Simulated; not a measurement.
# Na2N4P2, PBE: a self-consistent calculation at fixed positions

Program: an electronic-structure code (development build), plane waves with its own PAW datasets. The cell is strained, with displaced atoms. It was generated, and needn't be a real material.

## Input

Lengths are in Å, energies in eV and positions fractional. Keys for the starting density, mixing and convergence are left out.

```yaml
crystal:
  lattice:
    - [-2.428184, 2.406525, 3.39925]
    - [2.397633, -2.400729, 3.373344]
    - [2.431723, 2.404268, -3.395119]
  atoms:
    - { symbol: Na, position: [0.501039, 0.514369, 0.003415] }
    - { symbol: Na, position: [0.23982, 0.745138, 0.483466] }
    - { symbol: "N", position: [0.374004, 0.252498, 0.373009] }
    - { symbol: "N", position: [0.7538, 0.132321, 0.137004] }
    - { symbol: "N", position: [0.883353, 0.004094, 0.637189] }
    - { symbol: "N", position: [0.997395, 0.612473, 0.883115] }
    - { symbol: P, position: [0.012888, 0.020417, 0.026652] }
    - { symbol: P, position: [0.745842, 0.245659, 0.48916] }
kpoints:
  mp_grid: { grid: [5, 5, 5], shift: [0.5, 0.5, 0.0] }
magnetization:
  spin_polarized: false
scf:
  occupations: { method: fermi_dirac }
  lower_state_search: "off"
hamiltonian:
  pseudopotentials: { kind: paw }
  xc: pbe
basis:
  ecutwfc: 420
```

## Result

- Free energy: -6023.8332 eV per cell, -752.9792 eV per atom (its zero depends on the PAW datasets)
- Energy extrapolated to zero smearing: -6023.8332 eV per cell
- Valence electrons: 48
- k-points at the start of the run: 63
- Spin: not polarised

Electrons near each atom are the smooth valence density's integral over a sphere (radii in Å: Na 1.40, N 1.02, P 1.39). The spheres may overlap, only waves up to 11 Å⁻¹ are summed, and the values aren't ionic charges.

| Atom | Electrons |
|---|---|
| Na 1 | 8.60 |
| Na 2 | 8.63 |
| N 3 | 5.59 |
| N 4 | 5.57 |
| N 5 | 5.44 |
| N 6 | 5.39 |
| P 7 | 8.32 |
| P 8 | 8.56 |

Long-wave Fourier components of the smooth valence density, as the integral over the cell of the density times exp(-iG·r), in electrons:

| h k l | d, Å | Re | Im |
|---|---|---|---|
| 1 0 -1 | 3.949 | -0.36 | 0.78 |
| 1 0 0 | 3.925 | -0.01 | -0.96 |
| 0 1 -1 | 3.919 | -1.49 | -0.25 |
| 0 1 0 | 3.915 | -1.33 | 0.61 |
| 0 0 1 | 3.411 | 0.19 | -1.52 |
| 1 -1 0 | 3.406 | -0.12 | 0.55 |
| 1 1 -1 | 3.386 | -0.70 | -0.56 |
| 1 -1 -1 | 2.415 | 8.01 | 0.11 |
| 2 0 -1 | 2.410 | 13.8 | -8.00 |
| 1 1 -2 | 2.409 | 13.0 | 7.19 |
| 1 -1 1 | 2.405 | 7.70 | 1.37 |
| 1 1 0 | 2.397 | 13.7 | 7.49 |
| 0 2 -1 | 2.392 | 14.0 | -10.0 |
| 1 0 -2 | 2.062 | -11.1 | -4.48 |

This state isn't known to be the ground state.
